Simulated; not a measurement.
# Co4Sb12, r2SCAN: a self-consistent calculation at fixed positions

Program: an electronic-structure code (development build), plane waves with its own PAW datasets. The cell matches entry 9015513 of the Crystallography Open Database, at 1.045 times its volume per atom.

## Input

Lengths are in Å, energies in eV and positions fractional. Keys for the starting density, mixing and convergence are left out.

```yaml
crystal:
  lattice:
    - [-4.58423829, 4.58423829, 4.58423829]
    - [4.58423829, -4.58423829, 4.58423829]
    - [4.58423829, 4.58423829, -4.58423829]
  atoms:
    - { symbol: Co, position: [0.5, 0.5, 0.5] }
    - { symbol: Co, position: [0.0, 0.0, 0.5] }
    - { symbol: Co, position: [0.5, 0.0, 0.0] }
    - { symbol: Co, position: [0.0, 0.5, 0.0] }
    - { symbol: Sb, position: [0.4953, 0.1602, 0.3351] }
    - { symbol: Sb, position: [0.8251, 0.1602, 0.6649] }
    - { symbol: Sb, position: [0.5047, 0.8398, 0.6649] }
    - { symbol: Sb, position: [0.1749, 0.8398, 0.3351] }
    - { symbol: Sb, position: [0.3351, 0.4953, 0.1602] }
    - { symbol: Sb, position: [0.6649, 0.8251, 0.1602] }
    - { symbol: Sb, position: [0.6649, 0.5047, 0.8398] }
    - { symbol: Sb, position: [0.3351, 0.1749, 0.8398] }
    - { symbol: Sb, position: [0.1602, 0.3351, 0.4953] }
    - { symbol: Sb, position: [0.1602, 0.6649, 0.8251] }
    - { symbol: Sb, position: [0.8398, 0.6649, 0.5047] }
    - { symbol: Sb, position: [0.8398, 0.3351, 0.1749] }
kpoints:
  mp_grid: { grid: [3, 3, 3], shift: [0.5, 0.5, 0.5] }
magnetization:
  spin_polarized: false
scf:
  occupations: { method: gaussian, width: 0.131 }
  lower_state_search: "off"
hamiltonian:
  pseudopotentials: { kind: paw }
  xc: r2scan
basis:
  ecutwfc: 500
```

## Result

- Free energy: -98517.7954 eV per cell, -6157.3622 eV per atom (its zero depends on the PAW datasets)
- Energy extrapolated to zero smearing: -98517.7954 eV per cell
- Valence electrons: 248
- k-points at the start of the run: 4
- Spin: not polarised

Electrons near each atom are the smooth valence density's integral over a sphere (radii in Å: Co 1.39, Sb 1.40). The spheres may overlap, only waves up to 11 Å⁻¹ are summed, and the values aren't ionic charges.

| Atom | Electrons |
|---|---|
| Co 1 | 16.93 |
| Co 2 | 16.93 |
| Co 3 | 16.93 |
| Co 4 | 16.93 |
| Sb 5 | 13.11 |
| Sb 6 | 13.11 |
| Sb 7 | 13.11 |
| Sb 8 | 13.11 |
| Sb 9 | 13.11 |
| Sb 10 | 13.11 |
| Sb 11 | 13.11 |
| Sb 12 | 13.11 |
| Sb 13 | 13.11 |
| Sb 14 | 13.11 |
| Sb 15 | 13.11 |
| Sb 16 | 13.11 |

Long-wave Fourier components of the smooth valence density, as its integral over the cell times exp(-iG·r), in electrons:

| h k l | d, Å | Re | Im |
|---|---|---|---|
| 0 0 1 | 6.483 | -12.9 | 0.00 |
| 0 1 0 | 6.483 | -12.9 | 0.00 |
| 0 1 -1 | 6.483 | -12.9 | 0.00 |
| 1 0 0 | 6.483 | -12.9 | 0.00 |
| 1 0 -1 | 6.483 | -12.9 | 0.00 |
| 1 -1 0 | 6.483 | -12.9 | 0.00 |
| 1 1 -1 | 4.584 | -55.3 | 0.00 |
| 1 -1 1 | 4.584 | -55.3 | 0.00 |
| 1 -1 -1 | 4.584 | -55.3 | 0.00 |
| 0 1 1 | 3.743 | -13.0 | 0.00 |
| 0 1 -2 | 3.743 | -13.0 | 0.00 |
| 0 2 -1 | 3.743 | -13.0 | 0.00 |
| 1 0 1 | 3.743 | -13.0 | 0.00 |
| 1 0 -2 | 3.743 | -13.0 | 0.00 |

This state isn't known to be the ground state.
